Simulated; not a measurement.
# Cs2Zr2Cu2Se6, a composed functional +U: a self-consistent calculation at fixed positions

Program: an electronic-structure code (development build), plane waves with its own PAW datasets. The cell is disordered. It was generated, and needn't be a real material.

## Input

Lengths are in Å, energies in eV and positions fractional. Keys for the starting density, mixing and convergence are left out.

```yaml
crystal:
  lattice:
    - [7.539314, -1.277552, 0.411509]
    - [-1.170566, 7.082977, 1.500923]
    - [-0.681898, -0.229842, 6.87513]
  atoms:
    - { symbol: Cs, position: [0.726447, 0.072003, 0.365243] }
    - { symbol: Cs, position: [0.712349, 0.399544, 0.799939] }
    - { symbol: Zr, position: [0.372569, 0.848517, 0.775859] }
    - { symbol: Zr, position: [0.833859, 0.627942, 0.266975] }
    - { symbol: Cu, position: [0.173034, 0.563456, 0.489469] }
    - { symbol: Cu, position: [0.442684, 0.59628, 0.154729] }
    - { symbol: Se, position: [0.29799, 0.881649, 0.18801] }
    - { symbol: Se, position: [0.078938, 0.448005, 0.10864] }
    - { symbol: Se, position: [0.940675, 0.875944, 0.820327] }
    - { symbol: Se, position: [0.096958, 0.908563, 0.477216] }
    - { symbol: Se, position: [0.359093, 0.241177, 0.388532] }
    - { symbol: Se, position: [0.089471, 0.103872, 0.072063] }
kpoints:
  mp_grid: { grid: [3, 3, 3], shift: [0.0, 0.5, 0.5] }
magnetization:
  spin_polarized: false
scf:
  occupations: { method: cold, width: 0.0182 }
  lower_state_search: "off"
hamiltonian:
  pseudopotentials: { kind: paw }
  xc: { exchange: r2scan, correlation: pbe }
  hubbard:
    projectors: all-electron-ortho-atomic
    sites: [{ species: Cu, l: d, u: 6.68, j: 0.58 }]
basis:
  ecutwfc: 500
```

## Result

- Free energy: -65881.4421 eV per cell, -5490.1202 eV per atom (its zero depends on the PAW datasets)
- Energy extrapolated to zero smearing: -65881.4419 eV per cell
- Valence electrons: 176
- k-points at the start of the run: 14
- Spin: not polarised

Electrons near each atom are the smooth valence density's integral over a sphere (radii in Å: Cs 1.40, Zr 1.40, Cu 1.40, Se 1.40). The spheres may overlap, only waves up to 11 Å⁻¹ are summed, and the values aren't ionic charges.

| Atom | Electrons |
|---|---|
| Cs 1 | 6.71 |
| Cs 2 | 6.69 |
| Zr 3 | 9.65 |
| Zr 4 | 9.68 |
| Cu 5 | 18.16 |
| Cu 6 | 18.31 |
| Se 7 | 15.03 |
| Se 8 | 14.99 |
| Se 9 | 14.93 |
| Se 10 | 15.07 |
| Se 11 | 14.92 |
| Se 12 | 14.91 |

Eigenvalues of the Hubbard occupation matrices (for one spin):

- Cu 5 3d: 0.98 0.99 0.99 0.99 1.00
- Cu 6 3d: 0.97 0.99 0.99 0.99 0.99

Long-wave Fourier components of the smooth valence density, as its integral over the cell times exp(-iG·r), in electrons:

| h k l | d, Å | Re | Im |
|---|---|---|---|
| 1 0 0 | 7.286 | 24.6 | -50.6 |
| 0 1 0 | 6.860 | 0.23 | 25.4 |
| 0 0 1 | 6.789 | 1.04 | -42.3 |
| 1 -1 0 | 5.992 | 4.76 | -6.71 |
| 0 1 1 | 5.343 | -5.43 | 16.4 |
| 1 0 1 | 5.019 | -24.1 | 17.9 |
| 1 0 -1 | 4.916 | 25.9 | 0.84 |
| 1 -1 -1 | 4.853 | 2.62 | 19.6 |
| 0 1 -1 | 4.434 | 5.52 | -15.8 |
| 1 1 0 | 4.372 | 18.7 | 1.77 |
| 1 -1 1 | 4.202 | 19.5 | 14.4 |
| 1 1 1 | 3.915 | -5.68 | -28.5 |
| 2 -1 0 | 3.723 | 15.4 | 3.65 |
| 2 0 0 | 3.643 | 4.52 | 2.33 |

This state isn't known to be the ground state.
